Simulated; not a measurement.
# Ba2O6NaOs, PBE: a self-consistent calculation at fixed positions

Program: an electronic-structure code (development build), plane waves with its own PAW datasets. The cell matches entry 1535159 of the Crystallography Open Database, at 1.037 times its volume per atom.

## Input

Lengths are in Å, energies in eV and positions fractional. Keys for the starting density, mixing and convergence are left out.

```yaml
crystal:
  lattice:
    - [0.0, 4.193619, 4.193619]
    - [4.193619, 0.0, 4.193619]
    - [4.193619, 4.193619, 0.0]
  atoms:
    - { symbol: Ba, position: [0.25, 0.25, 0.25] }
    - { symbol: Ba, position: [0.75, 0.75, 0.75] }
    - { symbol: O, position: [0.7744, 0.2256, 0.2256] }
    - { symbol: O, position: [0.2256, 0.7744, 0.2256] }
    - { symbol: O, position: [0.2256, 0.7744, 0.7744] }
    - { symbol: O, position: [0.7744, 0.2256, 0.7744] }
    - { symbol: O, position: [0.2256, 0.2256, 0.7744] }
    - { symbol: O, position: [0.7744, 0.7744, 0.2256] }
    - { symbol: Na, position: [0.5, 0.5, 0.5] }
    - { symbol: Os, position: [0.0, 0.0, 0.0] }
kpoints:
  mp_grid: { grid: [4, 4, 4], shift: [0.0, 0.0, 0.0] }
magnetization:
  spin_polarized: false
scf:
  occupations: { method: cold, width: 0.0168 }
  lower_state_search: "off"
hamiltonian:
  pseudopotentials: { kind: paw }
  xc: pbe
basis:
  ecutwfc: 420
```

## Result

- Free energy: -28179.9124 eV per cell, -2817.9912 eV per atom (its zero depends on the PAW datasets)
- Energy extrapolated to zero smearing: -28179.9126 eV per cell
- Valence electrons: 81
- k-points at the start of the run: 8
- Spin: not polarised

Electrons near each atom are the smooth valence density's integral over a sphere (radii in Å: Ba 1.40, O 0.95, Na 1.40, Os 1.40). The spheres may overlap, only waves up to 11 Å⁻¹ are summed, and the values aren't ionic charges.

| Atom | Electrons |
|---|---|
| Ba 1 | 7.34 |
| Ba 2 | 7.34 |
| O 3 | 5.68 |
| O 4 | 5.68 |
| O 5 | 5.68 |
| O 6 | 5.68 |
| O 7 | 5.68 |
| O 8 | 5.68 |
| Na 9 | 8.57 |
| Os 10 | 16.08 |

Long-wave Fourier components of the smooth valence density, as its integral over the cell times exp(-iG·r), in electrons:

| h k l | d, Å | Re | Im |
|---|---|---|---|
| 0 0 1 | 4.842 | 9.45 | 0.00 |
| 0 1 0 | 4.842 | 9.45 | 0.00 |
| 1 0 0 | 4.842 | 9.45 | 0.00 |
| 1 1 1 | 4.842 | 9.45 | 0.00 |
| 0 1 1 | 4.194 | 18.9 | 0.00 |
| 1 0 1 | 4.194 | 18.9 | 0.00 |
| 1 1 0 | 4.194 | 18.9 | 0.00 |
| 1 2 1 | 2.965 | 13.9 | 0.00 |
| 2 1 1 | 2.965 | 13.9 | 0.00 |
| 0 1 -1 | 2.965 | 13.9 | 0.00 |
| 1 0 -1 | 2.965 | 13.9 | 0.00 |
| 1 1 2 | 2.965 | 13.9 | 0.00 |
| 1 -1 0 | 2.965 | 13.9 | 0.00 |
| 0 1 2 | 2.529 | -0.04 | 0.00 |

This state isn't known to be the ground state.
